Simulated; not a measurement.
# Gd6Ag6Ge6, PBE: a self-consistent calculation at fixed positions

Program: an electronic-structure code (development build), plane waves with its own PAW datasets. The cell is disordered. It was generated, and needn't be a real material.

## Input

Lengths are in Å, energies in eV and positions fractional. Keys for the starting density, mixing and convergence are left out.

```yaml
crystal:
  lattice:
    - [7.710345, -0.20253, 0.595824]
    - [1.990072, 6.630933, 1.08754]
    - [0.153001, -0.40197, 7.344901]
  atoms:
    - { symbol: Gd, position: [0.507096, 0.666903, 0.75155] }
    - { symbol: Gd, position: [0.786123, 0.888494, 0.525318] }
    - { symbol: Gd, position: [0.06838, 0.558799, 0.307836] }
    - { symbol: Gd, position: [0.017501, 0.174874, 0.641858] }
    - { symbol: Gd, position: [0.677601, 0.468422, 0.316188] }
    - { symbol: Gd, position: [0.36024, 0.094757, 0.901911] }
    - { symbol: Ag, position: [0.290458, 0.782163, 0.438031] }
    - { symbol: Ag, position: [0.595442, 0.897285, 0.196923] }
    - { symbol: Ag, position: [0.130375, 0.732586, 0.931169] }
    - { symbol: Ag, position: [0.775938, 0.271852, 0.974401] }
    - { symbol: Ag, position: [0.193249, 0.137287, 0.270126] }
    - { symbol: Ag, position: [0.621294, 0.259559, 0.67397] }
    - { symbol: Ge, position: [0.021665, 0.562088, 0.700472] }
    - { symbol: Ge, position: [0.976616, 0.962895, 0.179015] }
    - { symbol: Ge, position: [0.402638, 0.061949, 0.523189] }
    - { symbol: Ge, position: [0.051173, 0.386903, 0.991179] }
    - { symbol: Ge, position: [0.3919, 0.698513, 0.118095] }
    - { symbol: Ge, position: [0.807547, 0.921998, 0.903132] }
kpoints:
  mp_grid: { grid: [3, 3, 3], shift: [0.0, 0.0, 0.0] }
magnetization:
  spin_polarized: false
scf:
  occupations: { method: fermi_dirac }
  lower_state_search: "off"
hamiltonian:
  pseudopotentials: { kind: paw }
  xc: pbe
basis:
  ecutwfc: 420
```

## Result

- Free energy: -127263.9086 eV per cell, -7070.2171 eV per atom (its zero depends on the PAW datasets)
- Energy extrapolated to zero smearing: -127261.5071 eV per cell
- Valence electrons: 306
- k-points at the start of the run: 14
- Spin: not polarised

Electrons near each atom are the smooth valence density's integral over a sphere (radii in Å: Gd 1.40, Ag 1.40, Ge 1.40). The spheres may overlap, only waves up to 11 Å⁻¹ are summed, and the values aren't ionic charges.

| Atom | Electrons |
|---|---|
| Gd 1 | 15.97 |
| Gd 2 | 16.09 |
| Gd 3 | 16.06 |
| Gd 4 | 16.01 |
| Gd 5 | 15.91 |
| Gd 6 | 16.02 |
| Ag 7 | 18.34 |
| Ag 8 | 18.24 |
| Ag 9 | 18.45 |
| Ag 10 | 18.32 |
| Ag 11 | 18.39 |
| Ag 12 | 18.28 |
| Ge 13 | 13.14 |
| Ge 14 | 13.13 |
| Ge 15 | 13.17 |
| Ge 16 | 13.32 |
| Ge 17 | 13.27 |
| Ge 18 | 13.14 |

Long-wave Fourier components of the smooth valence density, as its integral over the cell times exp(-iG·r), in electrons:

| h k l | d, Å | Re | Im |
|---|---|---|---|
| 1 0 0 | 7.428 | 12.1 | -4.38 |
| 0 0 1 | 7.294 | 9.46 | -2.30 |
| 0 1 0 | 6.722 | 27.5 | 13.4 |
| 1 1 0 | 5.798 | 4.93 | -14.2 |
| 1 0 1 | 5.405 | -2.31 | -0.77 |
| 0 1 1 | 5.170 | 16.0 | -7.67 |
| 1 0 -1 | 5.025 | 30.1 | 5.00 |
| 1 1 1 | 4.859 | -12.5 | 13.7 |
| 0 1 -1 | 4.744 | -23.8 | 2.90 |
| 1 -1 0 | 4.439 | -37.0 | 9.38 |
| 1 1 -1 | 4.274 | 28.6 | -1.65 |
| 1 -1 -1 | 3.815 | -14.5 | 26.3 |
| 1 -1 1 | 3.770 | -6.03 | 3.65 |
| 2 0 0 | 3.714 | 6.54 | -23.6 |

This state isn't known to be the ground state.
